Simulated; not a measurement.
# Ni2Ga4Nd2, PBE +U: a self-consistent calculation at fixed positions

Program: an electronic-structure code (development build), plane waves with its own PAW datasets. The cell is strained, with displaced atoms. It was generated, and needn't be a real material.

## Input

Lengths are in Å, energies in eV and positions fractional. Keys for the starting density, mixing and convergence are left out.

```yaml
crystal:
  lattice:
    - [4.208979, 0.004138, 0.001921]
    - [2.09582, -8.830348, 0.015847]
    - [-0.001894, 0.007006, -4.129771]
  atoms:
    - { symbol: Ni, position: [0.415767, 0.148599, 0.478659], spin: 2.0 }
    - { symbol: Ni, position: [0.588958, 0.839796, 0.50699], spin: 2.0 }
    - { symbol: Ga, position: [0.983917, 0.997734, 0.506391] }
    - { symbol: Nd, position: [0.138811, 0.722456, 0.988072], spin: 3.0 }
    - { symbol: Nd, position: [0.900745, 0.256548, 0.016034], spin: 3.0 }
    - { symbol: Ga, position: [0.312146, 0.426132, 0.472006] }
    - { symbol: Ga, position: [0.666159, 0.575547, 0.461286] }
    - { symbol: Ga, position: [0.508608, 0.007569, 0.990461] }
kpoints:
  mp_grid: { grid: [5, 2, 4], shift: [0.5, 0.0, 0.0] }
magnetization:
  spin_polarized: true
scf:
  occupations: { method: fermi_dirac }
hamiltonian:
  pseudopotentials: { kind: paw }
  xc: pbe
  hubbard:
    projectors: all-electron-ortho-atomic
    sites:
      - { species: Nd, l: f, u_eff: 5.13 }
      - { species: Ni, l: d, u_eff: 2.44 }
basis:
  ecutwfc: 420
```

## Result

- Free energy: -41474.0054 eV per cell, -5184.2507 eV per atom (its zero depends on the PAW datasets)
- Energy extrapolated to zero smearing: -41473.9145 eV per cell
- Valence electrons: 116
- k-points at the start of the run: 22
- Spin: collinear
- Total spin moment of the cell: about 6.5 μB

Electrons near each atom are the smooth valence density's integral over a sphere (radii in Å: Ni 1.38, Ga 1.40, Nd 1.40). The spheres may overlap, only waves up to 11 Å⁻¹ are summed, and the values aren't ionic charges. The spin moments are the program's own, from other spheres that don't overlap.

| Atom | Electrons | Spin moment, μB |
|---|---|---|
| Ni 1 | 17.91 | 0.03 |
| Ni 2 | 17.83 | 0.02 |
| Ga 3 | 12.25 | 0.01 |
| Nd 4 | 11.46 | 3.05 |
| Nd 5 | 11.48 | 3.03 |
| Ga 6 | 12.23 | 0.00 |
| Ga 7 | 12.27 | 0.00 |
| Ga 8 | 12.28 | 0.00 |

Long-wave Fourier components of the smooth valence density, as its integral over the cell times exp(-iG·r), in electrons:

| h k l | d, Å | Re | Im |
|---|---|---|---|
| 0 1 0 | 8.832 | 19.6 | 0.24 |
| 0 2 0 | 4.416 | 4.54 | -4.14 |
| 0 0 1 | 4.130 | -33.5 | -4.98 |
| 1 0 0 | 4.096 | -22.7 | -0.24 |
| 1 1 0 | 4.093 | -17.7 | 1.02 |
| 0 1 -1 | 3.746 | 2.38 | -5.37 |
| 0 1 1 | 3.736 | -4.18 | 2.39 |
| 1 -1 0 | 3.427 | 2.82 | 4.30 |
| 1 2 0 | 3.421 | -8.98 | 2.84 |
| 0 2 -1 | 3.022 | -10.7 | -1.31 |
| 0 2 1 | 3.011 | -15.8 | -3.02 |
| 0 3 0 | 2.944 | -7.48 | -2.98 |
| 1 1 -1 | 2.909 | 14.8 | -1.00 |
| 1 0 -1 | 2.908 | 21.9 | -3.66 |

This state isn't known to be the ground state. An open f shell has many self-consistent states, and a run often ends in a higher one.
